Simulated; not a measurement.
# P10Er2, PBE: a self-consistent calculation at fixed positions

Program: an electronic-structure code (development build), plane waves with its own PAW datasets. The cell is a known structure type with other elements put in, then strained and with its atoms displaced. It was generated, and needn't be a real material.

## Input

Lengths are in Å, energies in eV and positions fractional. Keys for the starting density, mixing and convergence are left out.

```yaml
crystal:
  lattice:
    - [4.922989, -0.007587, -0.019223]
    - [-0.014544, 9.388503, -0.05665]
    - [-1.188855, -0.029631, 5.176353]
  atoms:
    - { symbol: P, position: [0.272163, 0.248441, 0.894014] }
    - { symbol: P, position: [0.645711, 0.733088, 0.030751] }
    - { symbol: P, position: [0.411482, 0.594064, 0.030414] }
    - { symbol: P, position: [0.639493, 0.079369, 0.913741] }
    - { symbol: P, position: [0.5839, 0.413901, 0.965286] }
    - { symbol: P, position: [0.360212, 0.892848, 0.010443] }
    - { symbol: P, position: [0.276758, 0.536165, 0.37525] }
    - { symbol: P, position: [0.762024, 0.023866, 0.610202] }
    - { symbol: P, position: [0.745976, 0.475904, 0.609164] }
    - { symbol: P, position: [0.280386, 0.967724, 0.413775] }
    - { symbol: Er, position: [0.99687, 0.240457, 0.36634] }
    - { symbol: Er, position: [0.943327, 0.749615, 0.665793] }
kpoints:
  mp_grid: { grid: [4, 2, 4], shift: [0.5, 0.0, 0.5] }
magnetization:
  spin_polarized: false
scf:
  occupations: { method: fermi_dirac }
  lower_state_search: "off"
hamiltonian:
  pseudopotentials: { kind: paw }
  xc: pbe
basis:
  ecutwfc: 420
```

## Result

- Free energy: -31729.3411 eV per cell, -2644.1118 eV per atom (its zero depends on the PAW datasets)
- Energy extrapolated to zero smearing: -31728.7387 eV per cell
- Valence electrons: 94
- k-points at the start of the run: 16
- Spin: not polarised

Electrons near each atom are the smooth valence density's integral over a sphere (radii in Å: P 1.39, Er 1.40). The spheres may overlap, only waves up to 11 Å⁻¹ are summed, and the values aren't ionic charges.

| Atom | Electrons |
|---|---|
| P 1 | 4.60 |
| P 2 | 5.56 |
| P 3 | 5.88 |
| P 4 | 4.97 |
| P 5 | 5.12 |
| P 6 | 4.86 |
| P 7 | 4.50 |
| P 8 | 4.99 |
| P 9 | 4.49 |
| P 10 | 4.38 |
| Er 11 | 19.95 |
| Er 12 | 20.05 |

Long-wave Fourier components of the smooth valence density, as its integral over the cell times exp(-iG·r), in electrons:

| h k l | d, Å | Re | Im |
|---|---|---|---|
| 0 1 0 | 9.388 | 0.66 | 1.42 |
| 0 0 1 | 5.171 | -13.1 | 5.63 |
| 1 0 0 | 4.794 | 21.8 | 6.03 |
| 0 2 0 | 4.694 | -24.9 | -2.88 |
| 0 1 -1 | 4.553 | 21.2 | 2.99 |
| 0 1 1 | 4.507 | -24.9 | 5.04 |
| 1 -1 0 | 4.279 | 7.32 | 3.09 |
| 1 1 0 | 4.259 | -2.09 | -3.14 |
| 1 0 -1 | 3.999 | -17.1 | -4.59 |
| 1 1 -1 | 3.685 | 28.1 | 9.15 |
| 1 -1 -1 | 3.673 | -26.8 | -6.38 |
| 0 2 -1 | 3.497 | 12.5 | 3.25 |
| 0 2 1 | 3.455 | 9.75 | -0.93 |
| 1 -2 0 | 3.364 | -33.0 | -2.47 |

This state isn't known to be the ground state.
